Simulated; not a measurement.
# Na2B2F8, PBE: a self-consistent calculation at fixed positions

Program: an electronic-structure code (development build), plane waves with its own PAW datasets. The cell is strained, with displaced atoms. It was generated, and needn't be a real material.

## Input

Lengths are in Å, energies in eV and positions fractional. Keys for the starting density, mixing and convergence are left out.

```yaml
crystal:
  lattice:
    - [3.374855, 3.144188, 0.020119]
    - [3.396081, -3.167363, -0.016285]
    - [-0.003809, -0.039484, -6.780519]
  atoms:
    - { symbol: Na, position: [0.642963, 0.330895, 0.757936] }
    - { symbol: Na, position: [0.332998, 0.646106, 0.25295] }
    - { symbol: B, position: [0.17916, 0.835977, 0.762747] }
    - { symbol: B, position: [0.833765, 0.168306, 0.238805] }
    - { symbol: F, position: [0.285255, 0.717813, 0.921861] }
    - { symbol: F, position: [0.702785, 0.297014, 0.413273] }
    - { symbol: F, position: [0.707707, 0.289667, 0.079791] }
    - { symbol: F, position: [0.288159, 0.708764, 0.593944] }
    - { symbol: F, position: [0.215466, 0.137096, 0.752616] }
    - { symbol: F, position: [0.807514, 0.851517, 0.235056] }
    - { symbol: F, position: [0.156344, 0.182846, 0.245345] }
    - { symbol: F, position: [0.857688, 0.814398, 0.74808] }
kpoints:
  mp_grid: { grid: [4, 4, 3], shift: [0.5, 0.0, 0.0] }
magnetization:
  spin_polarized: false
scf:
  occupations: { method: gaussian, width: 0.0843 }
  lower_state_search: "off"
hamiltonian:
  pseudopotentials: { kind: paw }
  xc: pbe
basis:
  ecutwfc: 420
```

## Result

- Free energy: -9764.1091 eV per cell, -813.6758 eV per atom (its zero depends on the PAW datasets)
- Energy extrapolated to zero smearing: -9764.1091 eV per cell
- Valence electrons: 80
- k-points at the start of the run: 24
- Spin: not polarised

Electrons near each atom are the smooth valence density's integral over a sphere (radii in Å: Na 1.40, B 1.15, F 0.96). The spheres may overlap, only waves up to 11 Å⁻¹ are summed, and the values aren't ionic charges.

| Atom | Electrons |
|---|---|
| Na 1 | 8.31 |
| Na 2 | 8.27 |
| B 3 | 6.42 |
| B 4 | 5.57 |
| F 5 | 6.93 |
| F 6 | 6.80 |
| F 7 | 6.89 |
| F 8 | 6.86 |
| F 9 | 6.84 |
| F 10 | 6.79 |
| F 11 | 6.78 |
| F 12 | 6.79 |

Long-wave Fourier components of the smooth valence density, as its integral over the cell times exp(-iG·r), in electrons:

| h k l | d, Å | Re | Im |
|---|---|---|---|
| 0 0 1 | 6.780 | 1.88 | 0.24 |
| 0 1 0 | 4.632 | 0.28 | -0.12 |
| 1 0 0 | 4.601 | -2.11 | -1.46 |
| 0 1 1 | 3.839 | -3.16 | 1.30 |
| 1 0 -1 | 3.824 | -3.98 | 1.59 |
| 0 1 -1 | 3.811 | 4.93 | -1.46 |
| 1 0 1 | 3.791 | 4.69 | -0.67 |
| 0 0 2 | 3.390 | -28.2 | -0.69 |
| 1 1 0 | 3.385 | 26.9 | 2.49 |
| 1 -1 0 | 3.156 | -4.63 | -2.61 |
| 1 1 -1 | 3.030 | 0.98 | -0.02 |
| 1 1 1 | 3.027 | -0.24 | 0.20 |
| 1 -1 -1 | 2.874 | -15.0 | 0.70 |
| 1 -1 1 | 2.848 | 14.6 | -1.14 |

This state isn't known to be the ground state.
